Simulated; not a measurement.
# Cs4F8B2Te2, a composed functional: a self-consistent calculation at fixed positions

Program: an electronic-structure code (development build), plane waves with its own PAW datasets. The cell is a known structure type with other elements put in, then strained and with its atoms displaced. It was generated, and needn't be a real material.

## Input

Lengths are in Å, energies in eV and positions fractional. Keys for the starting density, mixing and convergence are left out.

```yaml
crystal:
  lattice:
    - [6.469176, -0.041245, 0.111188]
    - [3.279684, -7.196087, 0.14287]
    - [-0.119091, 0.085496, -7.075299]
  atoms:
    - { symbol: Cs, position: [0.538113, 0.896187, 0.765411] }
    - { symbol: Cs, position: [0.452941, 0.121742, 0.27584] }
    - { symbol: F, position: [0.105964, 0.22048, 0.952074] }
    - { symbol: F, position: [0.89025, 0.796836, 0.444691] }
    - { symbol: F, position: [0.333233, 0.771329, 0.021312] }
    - { symbol: F, position: [0.676068, 0.198933, 0.569196] }
    - { symbol: F, position: [0.880918, 0.771609, 0.063101] }
    - { symbol: F, position: [0.116283, 0.223129, 0.54923] }
    - { symbol: F, position: [0.668106, 0.213562, 0.977905] }
    - { symbol: F, position: [0.343051, 0.782935, 0.442753] }
    - { symbol: Cs, position: [0.258976, 0.5134, 0.740848] }
    - { symbol: Cs, position: [0.768825, 0.46353, 0.243948] }
    - { symbol: B, position: [0.767264, 0.460427, 0.755663] }
    - { symbol: B, position: [0.223877, 0.561791, 0.259336] }
    - { symbol: Te, position: [0.91926, 0.213781, 0.767385] }
    - { symbol: Te, position: [0.105046, 0.807576, 0.232374] }
kpoints:
  mp_grid: { grid: [3, 3, 3], shift: [0.0, 0.5, 0.5] }
magnetization:
  spin_polarized: false
scf:
  occupations: { method: fermi_dirac, width: 0.0158 }
  lower_state_search: "off"
hamiltonian:
  pseudopotentials: { kind: paw }
  xc: { exchange: { pbe: 0.2, b88: 0.8 }, correlation: lyp }
basis:
  ecutwfc: 420
```

## Result

- Free energy: -43514.7469 eV per cell, -2719.6717 eV per atom (its zero depends on the PAW datasets)
- Energy extrapolated to zero smearing: -43514.7398 eV per cell
- Valence electrons: 130
- k-points at the start of the run: 14
- Spin: not polarised

Electrons near each atom are the smooth valence density's integral over a sphere (radii in Å: Cs 1.40, F 0.96, B 1.15, Te 1.40). The spheres may overlap, only waves up to 11 Å⁻¹ are summed, and the values aren't ionic charges.

| Atom | Electrons |
|---|---|
| Cs 1 | 6.72 |
| Cs 2 | 6.73 |
| F 3 | 6.86 |
| F 4 | 6.68 |
| F 5 | 6.72 |
| F 6 | 6.71 |
| F 7 | 6.74 |
| F 8 | 6.72 |
| F 9 | 6.68 |
| F 10 | 6.70 |
| Cs 11 | 6.70 |
| Cs 12 | 6.70 |
| B 13 | 2.99 |
| B 14 | 2.95 |
| Te 15 | 15.13 |
| Te 16 | 14.78 |

Long-wave Fourier components of the smooth valence density, as its integral over the cell times exp(-iG·r), in electrons:

| h k l | d, Å | Re | Im |
|---|---|---|---|
| 0 1 0 | 7.173 | 11.1 | -1.72 |
| 0 0 1 | 7.071 | 3.15 | -0.19 |
| 1 1 0 | 5.922 | 17.7 | -2.14 |
| 1 0 0 | 5.869 | 17.5 | -1.28 |
| 0 1 -1 | 5.097 | -31.8 | 1.86 |
| 0 1 1 | 4.976 | 29.8 | -0.54 |
| 1 1 -1 | 4.634 | -13.1 | -0.32 |
| 1 0 -1 | 4.563 | 12.0 | 1.96 |
| 1 0 1 | 4.470 | -8.13 | 0.59 |
| 1 1 1 | 4.451 | 19.2 | -3.56 |
| 1 2 0 | 3.867 | -18.8 | 4.17 |
| 1 -1 0 | 3.823 | -18.2 | 2.23 |
| 0 2 0 | 3.587 | -48.2 | 1.42 |
| 0 0 2 | 3.535 | -1.68 | 0.50 |

This state isn't known to be the ground state.
